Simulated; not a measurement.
# Ir16Ga15, PBEsol: a self-consistent calculation at fixed positions

Program: an electronic-structure code (development build), plane waves with its own PAW datasets. The cell is a crystal's, with a point defect. It was generated, and needn't be a real material.

## Input

Lengths are in Å, energies in eV and positions fractional. Keys for the starting density, mixing and convergence are left out.

```yaml
crystal:
  lattice:
    - [5.909484, 0.047302, -5.834149]
    - [3.007416, 5.710648, 2.922447]
    - [2.94167, -5.692204, 2.951304]
  atoms:
    - { symbol: Ir, position: [0.009878, 0.377724, 0.123866] }
    - { symbol: Ir, position: [0.24634, 0.626401, 0.374484] }
    - { symbol: Ir, position: [0.990505, 0.876544, 0.634311] }
    - { symbol: Ir, position: [0.012779, 0.113687, 0.36862] }
    - { symbol: Ir, position: [0.497865, 0.888422, 0.610386] }
    - { symbol: Ir, position: [0.253624, 0.141483, 0.88131] }
    - { symbol: Ir, position: [0.265469, 0.372639, 0.613202] }
    - { symbol: Ir, position: [0.003469, 0.636895, 0.868669] }
    - { symbol: Ir, position: [0.734693, 0.128698, 0.877546] }
    - { symbol: Ir, position: [0.478109, 0.392752, 0.139871] }
    - { symbol: Ir, position: [0.480574, 0.614618, 0.869069] }
    - { symbol: Ir, position: [0.23938, 0.886788, 0.122672] }
    - { symbol: Ir, position: [0.733922, 0.613926, 0.381018] }
    - { symbol: Ir, position: [0.745038, 0.881379, 0.128832] }
    - { symbol: Ir, position: [0.509289, 0.104031, 0.367075] }
    - { symbol: Ir, position: [0.758405, 0.361479, 0.610848] }
    - { symbol: Ga, position: [0.000455, 0.996466, 0.983823] }
    - { symbol: Ga, position: [0.227705, 0.248008, 0.262486] }
    - { symbol: Ga, position: [0.995026, 0.746461, 0.25165] }
    - { symbol: Ga, position: [0.518936, 0.488649, 0.487102] }
    - { symbol: Ga, position: [0.263008, 0.741745, 0.757442] }
    - { symbol: Ga, position: [0.250391, 0.013581, 0.507965] }
    - { symbol: Ga, position: [0.995217, 0.246703, 0.74472] }
    - { symbol: Ga, position: [0.752638, 0.740156, 0.744609] }
    - { symbol: Ga, position: [0.499397, 0.011059, 0.010746] }
    - { symbol: Ga, position: [0.502667, 0.242979, 0.781161] }
    - { symbol: Ga, position: [0.239997, 0.490148, 0.997374] }
    - { symbol: Ga, position: [0.745899, 0.252013, 0.26161] }
    - { symbol: Ga, position: [0.74046, 0.504482, 0.99296] }
    - { symbol: Ga, position: [0.524727, 0.76436, 0.2633] }
    - { symbol: Ga, position: [0.737665, 0.986767, 0.499049] }
kpoints:
  mp_grid: { grid: [2, 3, 3], shift: [0.0, 0.0, 0.0] }
magnetization:
  spin_polarized: false
scf:
  occupations: { method: fermi_dirac }
  lower_state_search: "off"
hamiltonian:
  pseudopotentials: { kind: paw }
  xc: pbesol
basis:
  ecutwfc: 420
```

## Result

- Free energy: -244935.8671 eV per cell, -7901.1570 eV per atom (its zero depends on the PAW datasets)
- Energy extrapolated to zero smearing: -244935.7847 eV per cell
- Valence electrons: 467
- k-points at the start of the run: 10
- Spin: not polarised

Electrons near each atom are the smooth valence density's integral over a sphere (radii in Å: Ir 1.40, Ga 1.40). The spheres may overlap, only waves up to 11 Å⁻¹ are summed, and the values aren't ionic charges.

| Atom | Electrons |
|---|---|
| Ir 1 | 16.37 |
| Ir 2 | 16.28 |
| Ir 3 | 16.37 |
| Ir 4 | 16.46 |
| Ir 5 | 16.59 |
| Ir 6 | 16.54 |
| Ir 7 | 16.38 |
| Ir 8 | 16.38 |
| Ir 9 | 16.51 |
| Ir 10 | 16.53 |
| Ir 11 | 16.46 |
| Ir 12 | 16.44 |
| Ir 13 | 16.58 |
| Ir 14 | 16.54 |
| Ir 15 | 16.62 |
| Ir 16 | 16.40 |
| Ga 17 | 13.05 |
| Ga 18 | 13.28 |
| Ga 19 | 12.82 |
| Ga 20 | 13.20 |
| Ga 21 | 13.03 |
| Ga 22 | 13.04 |
| Ga 23 | 12.80 |
| Ga 24 | 12.85 |
| Ga 25 | 12.97 |
| Ga 26 | 13.26 |
| Ga 27 | 13.20 |
| Ga 28 | 12.98 |
| Ga 29 | 12.67 |
| Ga 30 | 13.38 |
| Ga 31 | 13.18 |

Long-wave Fourier components of the smooth valence density, as its integral over the cell times exp(-iG·r), in electrons:

| h k l | d, Å | Re | Im |
|---|---|---|---|
| 1 0 0 | 8.303 | -15.3 | -0.81 |
| 0 1 0 | 6.756 | 14.1 | -3.45 |
| 0 0 1 | 6.728 | 8.22 | -3.05 |
| 0 1 -1 | 5.701 | -11.3 | -0.77 |
| 1 1 0 | 5.285 | 5.10 | 4.37 |
| 1 0 1 | 5.236 | 13.7 | -4.77 |
| 1 0 -1 | 5.218 | 12.6 | -9.25 |
| 1 -1 0 | 5.197 | 15.2 | 1.10 |
| 1 1 -1 | 4.725 | -3.50 | 3.64 |
| 1 -1 1 | 4.675 | -5.37 | -4.18 |
| 0 1 1 | 4.180 | -10.5 | -2.55 |
| 2 0 0 | 4.152 | -10.7 | -11.3 |
| 1 1 1 | 3.753 | -12.3 | 13.3 |
| 1 -1 -1 | 3.714 | -12.2 | 0.78 |

This state isn't known to be the ground state.
